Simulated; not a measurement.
# Tm2SI2, a composed functional: a self-consistent calculation at fixed positions

Program: an electronic-structure code (development build), plane waves with its own PAW datasets. The cell is a known structure type with other elements put in, at an estimated volume. It was generated, and needn't be a real material.

## Input

Lengths are in Å, energies in eV and positions fractional. Keys for the starting density, mixing and convergence are left out.

```yaml
crystal:
  lattice:
    - [2.327674, 4.031646, 0.0]
    - [-2.327674, 4.031646, 0.0]
    - [0.0, 0.0, 8.112967]
  atoms:
    - { symbol: Tm, position: [0.3333, 0.3334, 0.2818] }
    - { symbol: Tm, position: [0.6667, 0.6666, 0.7182] }
    - { symbol: S, position: [0.0, 0.0, 0.0] }
    - { symbol: I, position: [0.3333, 0.3334, 0.629] }
    - { symbol: I, position: [0.6667, 0.6666, 0.371] }
kpoints:
  mp_grid: { grid: [5, 5, 3], shift: [0.0, 0.0, 0.5] }
magnetization:
  spin_polarized: false
scf:
  occupations: { method: fermi_dirac }
  lower_state_search: "off"
hamiltonian:
  pseudopotentials: { kind: paw }
  xc: { exchange: { pbe: 0.25, rpbe: 0.75 }, correlation: lyp }
basis:
  ecutwfc: 420
```

## Result

- Free energy: -41760.2567 eV per cell, -8352.0513 eV per atom (its zero depends on the PAW datasets)
- Energy extrapolated to zero smearing: -41759.9128 eV per cell
- Valence electrons: 86
- k-points at the start of the run: 24
- Spin: not polarised

Electrons near each atom are the smooth valence density's integral over a sphere (radii in Å: Tm 1.40, S 1.32, I 1.40). The spheres may overlap, only waves up to 11 Å⁻¹ are summed, and the values aren't ionic charges.

| Atom | Electrons |
|---|---|
| Tm 1 | 21.07 |
| Tm 2 | 21.07 |
| S 3 | 5.13 |
| I 4 | 15.43 |
| I 5 | 15.43 |

Long-wave Fourier components of the smooth valence density, as its integral over the cell times exp(-iG·r), in electrons:

| h k l | d, Å | Re | Im |
|---|---|---|---|
| 0 0 1 | 8.113 | -24.4 | 0.00 |
| 0 0 2 | 4.056 | -30.6 | 0.00 |
| 0 1 0 | 4.032 | -26.7 | 0.00 |
| 1 0 0 | 4.032 | -26.7 | 0.00 |
| 1 1 0 | 4.032 | -26.7 | 0.00 |
| 0 1 1 | 3.610 | 0.35 | 0.00 |
| 0 1 -1 | 3.610 | 30.0 | 0.00 |
| 1 1 1 | 3.610 | 30.0 | 0.00 |
| 1 1 -1 | 3.610 | 0.34 | 0.00 |
| 1 0 1 | 3.610 | 0.34 | 0.00 |
| 1 0 -1 | 3.610 | 30.0 | 0.00 |
| 0 1 2 | 2.860 | 10.7 | 0.00 |
| 0 1 -2 | 2.860 | 23.4 | 0.00 |
| 1 0 2 | 2.860 | 10.7 | 0.00 |

This state isn't known to be the ground state.
